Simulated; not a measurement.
# Ca2PdO3, PBE: a self-consistent calculation at fixed positions

Program: an electronic-structure code (development build), plane waves with its own PAW datasets. The cell is a known structure type with other elements put in, then strained and with its atoms displaced. It was generated, and needn't be a real material.

## Input

Lengths are in Å, energies in eV and positions fractional. Keys for the starting density, mixing and convergence are left out.

```yaml
crystal:
  lattice:
    - [-0.001055, 3.373419, 0.016402]
    - [3.778966, -0.001182, 0.02943]
    - [1.841363, 1.656407, -5.987428]
  atoms:
    - { symbol: Ca, position: [0.331816, 0.350109, 0.296004] }
    - { symbol: Ca, position: [0.630872, 0.651125, 0.711996] }
    - { symbol: Pd, position: [0.990762, 0.002632, 0.006064] }
    - { symbol: O, position: [0.998888, 0.497673, 0.997234] }
    - { symbol: O, position: [0.15869, 0.153426, 0.680229] }
    - { symbol: O, position: [0.845453, 0.813548, 0.315335] }
kpoints:
  mp_grid: { grid: [6, 5, 3], shift: [0.0, 0.0, 0.5] }
magnetization:
  spin_polarized: false
scf:
  occupations: { method: fermi_dirac }
  lower_state_search: "off"
hamiltonian:
  pseudopotentials: { kind: paw }
  xc: pbe
basis:
  ecutwfc: 420
```

## Result

- Free energy: -12313.3483 eV per cell, -2052.2247 eV per atom (its zero depends on the PAW datasets)
- Energy extrapolated to zero smearing: -12313.3465 eV per cell
- Valence electrons: 56
- k-points at the start of the run: 46
- Spin: not polarised

Electrons near each atom are the smooth valence density's integral over a sphere (radii in Å: Ca 1.40, Pd 1.40, O 0.95). The spheres may overlap, only waves up to 11 Å⁻¹ are summed, and the values aren't ionic charges.

| Atom | Electrons |
|---|---|
| Ca 1 | 8.61 |
| Ca 2 | 8.60 |
| Pd 3 | 18.37 |
| O 4 | 5.86 |
| O 5 | 5.69 |
| O 6 | 5.73 |

Long-wave Fourier components of the smooth valence density, as its integral over the cell times exp(-iG·r), in electrons:

| h k l | d, Å | Re | Im |
|---|---|---|---|
| 0 0 1 | 6.010 | 12.5 | -0.45 |
| 0 1 0 | 3.621 | 5.36 | 0.24 |
| 0 1 1 | 3.589 | 5.90 | 0.08 |
| 1 0 0 | 3.256 | 15.0 | -0.18 |
| 1 0 1 | 3.240 | 14.4 | -0.33 |
| 0 0 2 | 3.005 | 0.32 | -0.41 |
| 0 1 -1 | 2.771 | 7.94 | -0.32 |
| 0 1 2 | 2.728 | 7.73 | -2.83 |
| 1 0 -1 | 2.593 | 15.2 | 2.45 |
| 1 0 2 | 2.568 | 15.0 | 0.47 |
| 1 -1 0 | 2.517 | 23.2 | 1.01 |
| 1 1 1 | 2.515 | 23.2 | 1.55 |
| 1 1 0 | 2.335 | -0.76 | -0.30 |
| 1 -1 1 | 2.325 | -0.56 | 0.42 |

This state isn't known to be the ground state.
